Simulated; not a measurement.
# KF3Co, PBEsol +U: a self-consistent calculation at fixed positions

Program: an electronic-structure code (development build), plane waves with its own PAW datasets. The cell is strained, with displaced atoms. It was generated, and needn't be a real material.

## Input

Lengths are in Å, energies in eV and positions fractional. Keys for the starting density, mixing and convergence are left out.

```yaml
crystal:
  lattice:
    - [4.020973, -0.016784, -0.060483]
    - [-0.016784, 4.196608, 0.000156]
    - [-0.060483, 0.000156, 4.092014]
  atoms:
    - { symbol: K, position: [0.020561, 0.019211, 0.992619] }
    - { symbol: F, position: [0.983761, 0.503311, 0.466455] }
    - { symbol: F, position: [0.507069, 0.000898, 0.511082] }
    - { symbol: F, position: [0.490806, 0.508879, 0.988212] }
    - { symbol: Co, position: [0.508531, 0.484973, 0.479279] }
kpoints:
  mp_grid: { grid: [5, 4, 5], shift: [0.5, 0.0, 0.5] }
magnetization:
  spin_polarized: true
scf:
  occupations: { method: fermi_dirac }
hamiltonian:
  pseudopotentials: { kind: paw }
  xc: pbesol
  hubbard:
    projectors: all-electron-ortho-atomic
    sites: [{ species: Co, l: d, u_eff: 2.8 }]
    double_counting: amf
basis:
  ecutwfc: 420
```

## Result

- Free energy: -9013.8660 eV per cell, -1802.7732 eV per atom (its zero depends on the PAW datasets)
- Energy extrapolated to zero smearing: -9013.8659 eV per cell
- Valence electrons: 47
- k-points at the start of the run: 51
- Spin: collinear
- Total spin moment of the cell: about 1.0 μB

Electrons near each atom are the smooth valence density's integral over a sphere (radii in Å: K 1.40, F 0.96, Co 1.39). The spheres may overlap, only waves up to 11 Å⁻¹ are summed, and the values aren't ionic charges. The spin moments are the program's own, from other spheres that don't overlap.

| Atom | Electrons | Spin moment, μB |
|---|---|---|
| K 1 | 7.82 | 0.00 |
| F 2 | 6.71 | 0.00 |
| F 3 | 6.69 | 0.04 |
| F 4 | 6.70 | 0.03 |
| Co 5 | 16.48 | 0.85 |

Eigenvalues of the Hubbard occupation matrices (spin up; spin down):

- Co 5 3d: 0.11 0.99 1.00 1.00 1.00; 0.10 0.10 1.00 1.00 1.00

Long-wave Fourier components of the smooth valence density, as its integral over the cell times exp(-iG·r), in electrons:

| h k l | d, Å | Re | Im |
|---|---|---|---|
| 0 1 0 | 4.197 | -13.9 | -1.66 |
| 0 0 1 | 4.091 | -13.6 | -1.93 |
| 1 0 0 | 4.019 | -13.9 | 0.49 |
| 0 1 -1 | 2.929 | 11.6 | -2.15 |
| 0 1 1 | 2.929 | 11.3 | 3.71 |
| 1 -1 0 | 2.915 | 11.6 | -1.70 |
| 1 0 -1 | 2.911 | 11.5 | -2.29 |
| 1 1 0 | 2.891 | 11.5 | -0.87 |
| 1 0 1 | 2.825 | 11.7 | -2.42 |
| 1 -1 -1 | 2.398 | 7.55 | 2.74 |
| 1 1 -1 | 2.385 | 6.91 | -1.01 |
| 1 -1 1 | 2.350 | 6.57 | 2.24 |
| 1 1 1 | 2.337 | 6.73 | -1.48 |
| 0 2 0 | 2.098 | 25.4 | 0.43 |

This state isn't known to be the ground state.
